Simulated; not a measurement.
# Ir2P4, r2SCAN50: a self-consistent calculation at fixed positions

Program: an electronic-structure code (development build), plane waves with its own PAW datasets. The cell is a known structure type with other elements put in, at an estimated volume. It was generated, and needn't be a real material.

## Input

Lengths are in Å, energies in eV and positions fractional. Keys for the starting density, mixing and convergence are left out.

```yaml
crystal:
  lattice:
    - [5.421454, 0.0, 0.0]
    - [0.0, 5.421454, 0.0]
    - [0.0, 0.0, 3.737445]
  atoms:
    - { symbol: Ir, position: [0.0, 0.0, 0.0] }
    - { symbol: Ir, position: [0.5, 0.5, 0.5] }
    - { symbol: P, position: [0.31, 0.31, 0.0] }
    - { symbol: P, position: [0.19, 0.81, 0.5] }
    - { symbol: P, position: [0.69, 0.69, 0.0] }
    - { symbol: P, position: [0.81, 0.19, 0.5] }
kpoints:
  mp_grid: { grid: [2, 2, 3], shift: [0, 0, 0] }
magnetization:
  spin_polarized: false
scf:
  occupations: { method: fermi_dirac, width: 0.1192 }
hamiltonian:
  pseudopotentials: { kind: paw }
  xc: r2scan50
basis:
  ecutwfc: 500
```

## Result

The hybrid ran on the mesh above. Its free energy and density were then corrected to a 4×4×5 mesh, by adding the change that an r2SCAN run showed between the two meshes.

- Free energy: -26917.4212 eV per cell, -4486.2369 eV per atom (its zero depends on the PAW datasets)
- Valence electrons: 54
- k-points at the start of the run: 6
- Spin: not polarised

Electrons near each atom are the smooth valence density's integral over a sphere (radii in Å: Ir 1.40, P 1.39). The spheres may overlap, only waves up to 11 Å⁻¹ are summed, and the values aren't ionic charges.

| Atom | Electrons |
|---|---|
| Ir 1 | 16.44 |
| Ir 2 | 16.44 |
| P 3 | 4.62 |
| P 4 | 4.62 |
| P 5 | 4.62 |
| P 6 | 4.62 |

Long-wave Fourier components of the smooth valence density, as its integral over the cell times exp(-iG·r), in electrons:

| h k l | d, Å | Re | Im |
|---|---|---|---|
| 1 1 0 | 3.833 | 25.7 | 0.00 |
| 1 -1 0 | 3.833 | 25.7 | 0.00 |
| 0 1 1 | 3.077 | 17.8 | 0.00 |
| 0 1 -1 | 3.077 | 17.8 | 0.00 |
| 1 0 1 | 3.077 | 17.8 | 0.00 |
| 1 0 -1 | 3.077 | 17.8 | 0.00 |
| 0 2 0 | 2.711 | 14.0 | 0.00 |
| 2 0 0 | 2.711 | 14.0 | 0.00 |
| 1 1 1 | 2.676 | -4.19 | 0.00 |
| 1 1 -1 | 2.676 | -4.19 | 0.00 |
| 1 -1 1 | 2.676 | 4.19 | 0.00 |
| 1 -1 -1 | 2.676 | 4.19 | 0.00 |
| 1 2 0 | 2.425 | 2.28 | 0.00 |
| 1 -2 0 | 2.425 | -2.28 | 0.00 |

This state isn't known to be the ground state.
